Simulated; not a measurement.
# PrB2Pt3, a composed functional: a self-consistent calculation at fixed positions

Program: an electronic-structure code (development build), plane waves with its own PAW datasets. The cell is a known structure type with other elements put in, at an estimated volume. It was generated, and needn't be a real material.

## Input

Lengths are in Å, energies in eV and positions fractional. Keys for the starting density, mixing and convergence are left out.

```yaml
crystal:
  lattice:
    - [2.852662, 4.940953, 0.0]
    - [-2.852662, 4.940953, 0.0]
    - [0.0, 0.0, 3.14138]
  atoms:
    - { symbol: Pr, position: [0.0, 0.0, 0.0] }
    - { symbol: B, position: [0.3333, 0.3334, 0.0] }
    - { symbol: B, position: [0.6666, 0.6667, 0.0] }
    - { symbol: Pt, position: [0.5, 0.5, 0.5] }
    - { symbol: Pt, position: [0.5, 0.0, 0.5] }
    - { symbol: Pt, position: [0.0, 0.5, 0.5] }
kpoints:
  mp_grid: { grid: [2, 2, 4], shift: [0, 0, 0] }
magnetization:
  spin_polarized: false
scf:
  occupations: { method: fermi_dirac }
hamiltonian:
  pseudopotentials: { kind: paw }
  xc:
    exchange: hjs_pbesol
    correlation: pbesol
    exx: { coeff: 0.34, omega: 0.213 }
basis:
  ecutwfc: 420
```

## Result

The hybrid ran on the mesh above. Its free energy and density were then corrected to a 4×4×6 mesh, by adding the change that a PBEsol run showed between the two meshes.

- Free energy: -44496.2167 eV per cell, -7416.0361 eV per atom (its zero depends on the PAW datasets)
- Valence electrons: 73
- Spin: not polarised

Electrons near each atom are the smooth valence density's integral over a sphere (radii in Å: Pr 1.40, B 1.15, Pt 1.40). The spheres may overlap, only waves up to 11 Å⁻¹ are summed, and the values aren't ionic charges.

| Atom | Electrons |
|---|---|
| Pr 1 | 10.40 |
| B 2 | 2.83 |
| B 3 | 2.83 |
| Pt 4 | 17.25 |
| Pt 5 | 17.25 |
| Pt 6 | 17.25 |

Long-wave Fourier components of the smooth valence density, as its integral over the cell times exp(-iG·r), in electrons:

| h k l | d, Å | Re | Im |
|---|---|---|---|
| 0 1 0 | 4.941 | -7.82 | 0.00 |
| 1 0 0 | 4.941 | -7.82 | 0.00 |
| 1 1 0 | 4.941 | -7.82 | 0.00 |
| 0 0 1 | 3.141 | -25.3 | 0.00 |
| 1 -1 0 | 2.853 | -2.97 | 0.00 |
| 1 2 0 | 2.853 | -2.97 | 0.00 |
| 2 1 0 | 2.853 | -2.97 | 0.00 |
| 0 1 1 | 2.651 | 13.0 | 0.00 |
| 0 1 -1 | 2.651 | 13.0 | 0.00 |
| 1 0 1 | 2.651 | 13.0 | 0.00 |
| 1 0 -1 | 2.651 | 13.0 | 0.00 |
| 1 1 1 | 2.651 | 13.0 | 0.00 |
| 1 1 -1 | 2.651 | 13.0 | 0.00 |
| 0 2 0 | 2.470 | 29.4 | 0.00 |

A later search on this cell and these settings reached a state 68 meV per atom lower, so the state above isn't the ground state.
